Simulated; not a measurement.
# Te2Sm2Se2Li4, PBE: a self-consistent calculation at fixed positions

Program: an electronic-structure code (development build), plane waves with its own PAW datasets. The cell is a stack of two films. It was generated, and needn't be a real material.

## Input

Lengths are in Å, energies in eV and positions fractional. Keys for the starting density, mixing and convergence are left out.

```yaml
crystal:
  lattice:
    - [4.502032, 0.024352, 0.039437]
    - [2.229927, -3.874005, -0.011362]
    - [0.13102, 0.119233, 14.807884]
  atoms:
    - { symbol: Te, position: [0.07673, 0.048338, 0.067217] }
    - { symbol: Te, position: [0.384043, 0.387378, 0.35268] }
    - { symbol: Sm, position: [0.711614, 0.711164, 0.216067] }
    - { symbol: Sm, position: [0.05166, 0.06394, 0.498199] }
    - { symbol: Se, position: [0.786871, 0.758142, 0.66877] }
    - { symbol: Se, position: [0.136407, 0.093191, 0.880605] }
    - { symbol: Li, position: [0.140292, 0.079214, 0.722475] }
    - { symbol: Li, position: [0.476515, 0.409166, 0.940373] }
    - { symbol: Li, position: [0.462451, 0.440406, 0.61666] }
    - { symbol: Li, position: [0.810211, 0.78123, 0.835483] }
kpoints:
  mp_grid: { grid: [5, 5, 2], shift: [0.5, 0.0, 0.5] }
magnetization:
  spin_polarized: true
scf:
  occupations: { method: fermi_dirac }
hamiltonian:
  pseudopotentials: { kind: paw }
  xc: pbe
basis:
  ecutwfc: 420
```

## Result

- Free energy: -42216.2300 eV per cell, -4221.6230 eV per atom (its zero depends on the PAW datasets)
- Energy extrapolated to zero smearing: -42215.9722 eV per cell
- Valence electrons: 108
- k-points at the start of the run: 25
- Spin: collinear
- Total spin moment of the cell: about 12.2 μB

Electrons near each atom are the smooth valence density's integral over a sphere (radii in Å: Te 1.40, Sm 1.40, Se 1.40, Li 1.40). The spheres may overlap, only waves up to 11 Å⁻¹ are summed, and the values aren't ionic charges. The spin moments are the program's own, from other spheres that don't overlap.

| Atom | Electrons | Spin moment, μB |
|---|---|---|
| Te 1 | 14.12 | -0.09 |
| Te 2 | 14.18 | -0.06 |
| Sm 3 | 13.65 | 5.67 |
| Sm 4 | 13.75 | 5.87 |
| Se 5 | 15.03 | -0.02 |
| Se 6 | 15.12 | -0.03 |
| Li 7 | 2.84 | 0.00 |
| Li 8 | 2.51 | 0.00 |
| Li 9 | 2.69 | 0.09 |
| Li 10 | 2.74 | 0.00 |

Long-wave Fourier components of the smooth valence density, as its integral over the cell times exp(-iG·r), in electrons:

| h k l | d, Å | Re | Im |
|---|---|---|---|
| 0 0 1 | 14.805 | -1.94 | -1.42 |
| 0 0 2 | 7.402 | -1.39 | 0.35 |
| 0 0 3 | 4.935 | 2.48 | 4.46 |
| 1 0 0 | 3.913 | 18.5 | -3.70 |
| 0 1 0 | 3.886 | 19.2 | 0.10 |
| 1 1 0 | 3.877 | -0.37 | -16.2 |
| 1 0 1 | 3.805 | 6.01 | 6.75 |
| 0 1 -1 | 3.773 | 15.0 | -15.4 |
| 1 0 -1 | 3.762 | 9.89 | -19.0 |
| 1 1 1 | 3.757 | 8.56 | -21.6 |
| 1 1 -1 | 3.744 | -3.25 | -13.1 |
| 0 1 1 | 3.744 | 8.32 | 9.87 |
| 0 0 4 | 3.701 | -12.7 | 4.94 |
| 1 0 2 | 3.493 | 39.7 | -26.9 |

This state isn't known to be the ground state. An open f shell has many self-consistent states, and a run often ends in a higher one.
